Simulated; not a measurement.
# Cr4O6, PBE: a self-consistent calculation at fixed positions

Program: an electronic-structure code (development build), plane waves with its own PAW datasets. The cell is strained, with displaced atoms. It was generated, and needn't be a real material.

## Input

Lengths are in Å, energies in eV and positions fractional. Keys for the starting density, mixing and convergence are left out.

```yaml
crystal:
  lattice:
    - [5.35897276, 0.02374944, 0.04135275]
    - [3.09323094, 4.48352062, 0.00505808]
    - [3.11241151, 1.62554686, 4.13809374]
  atoms:
    - { symbol: Cr, position: [0.10293769, 0.11263488, 0.09517061] }
    - { symbol: Cr, position: [0.39732832, 0.39928409, 0.39846323] }
    - { symbol: Cr, position: [0.90441642, 0.90226372, 0.88517083] }
    - { symbol: Cr, position: [0.59322134, 0.59593508, 0.61379604] }
    - { symbol: O, position: [0.69626331, 0.80098799, 0.2536025] }
    - { symbol: O, position: [0.24821774, 0.7038099, 0.79973032] }
    - { symbol: O, position: [0.80640674, 0.25294791, 0.69790463] }
    - { symbol: O, position: [0.30443292, 0.19968789, 0.75085579] }
    - { symbol: O, position: [0.75744211, 0.29926543, 0.18987574] }
    - { symbol: O, position: [0.19979994, 0.75178616, 0.29835258] }
kpoints:
  mp_grid: { grid: [5, 4, 5], shift: [0.5, 0.0, 0.5] }
magnetization:
  spin_polarized: false
scf:
  occupations: { method: fermi_dirac, width: 0.0569 }
  lower_state_search: "off"
hamiltonian:
  pseudopotentials: { kind: paw }
  xc: pbe
basis:
  ecutwfc: 420
```

## Result

- Free energy: -16892.8682 eV per cell, -1689.2868 eV per atom (its zero depends on the PAW datasets)
- Energy extrapolated to zero smearing: -16892.8326 eV per cell
- Valence electrons: 92
- k-points at the start of the run: 51
- Spin: not polarised

Electrons near each atom are the smooth valence density's integral over a sphere (radii in Å: Cr 1.40, O 0.95). The spheres may overlap, only waves up to 11 Å⁻¹ are summed, and the values aren't ionic charges.

| Atom | Electrons |
|---|---|
| Cr 1 | 18.64 |
| Cr 2 | 18.23 |
| Cr 3 | 18.36 |
| Cr 4 | 18.59 |
| O 5 | 6.25 |
| O 6 | 6.68 |
| O 7 | 6.46 |
| O 8 | 6.52 |
| O 9 | 6.52 |
| O 10 | 6.31 |

Long-wave Fourier components of the smooth valence density, as its integral over the cell times exp(-iG·r), in electrons:

| h k l | d, Å | Re | Im |
|---|---|---|---|
| 1 1 1 | 4.580 | -0.47 | 0.12 |
| 0 1 0 | 4.169 | -0.44 | -1.04 |
| 0 0 1 | 4.121 | 0.40 | 1.77 |
| 1 0 0 | 4.074 | 0.14 | -0.99 |
| 1 0 1 | 3.669 | 20.6 | 0.25 |
| 0 1 1 | 3.666 | 19.9 | -0.47 |
| 1 1 0 | 3.636 | 21.6 | -0.64 |
| 1 2 1 | 2.710 | -36.7 | 0.42 |
| 1 1 2 | 2.697 | -37.0 | -0.79 |
| 2 1 1 | 2.659 | -35.5 | 0.33 |
| 0 1 -1 | 2.512 | 24.6 | -1.08 |
| 1 -1 0 | 2.501 | 24.6 | 0.73 |
| 1 0 -1 | 2.469 | 24.5 | -0.20 |
| 1 2 2 | 2.332 | -0.20 | -0.42 |

This state isn't known to be the ground state.
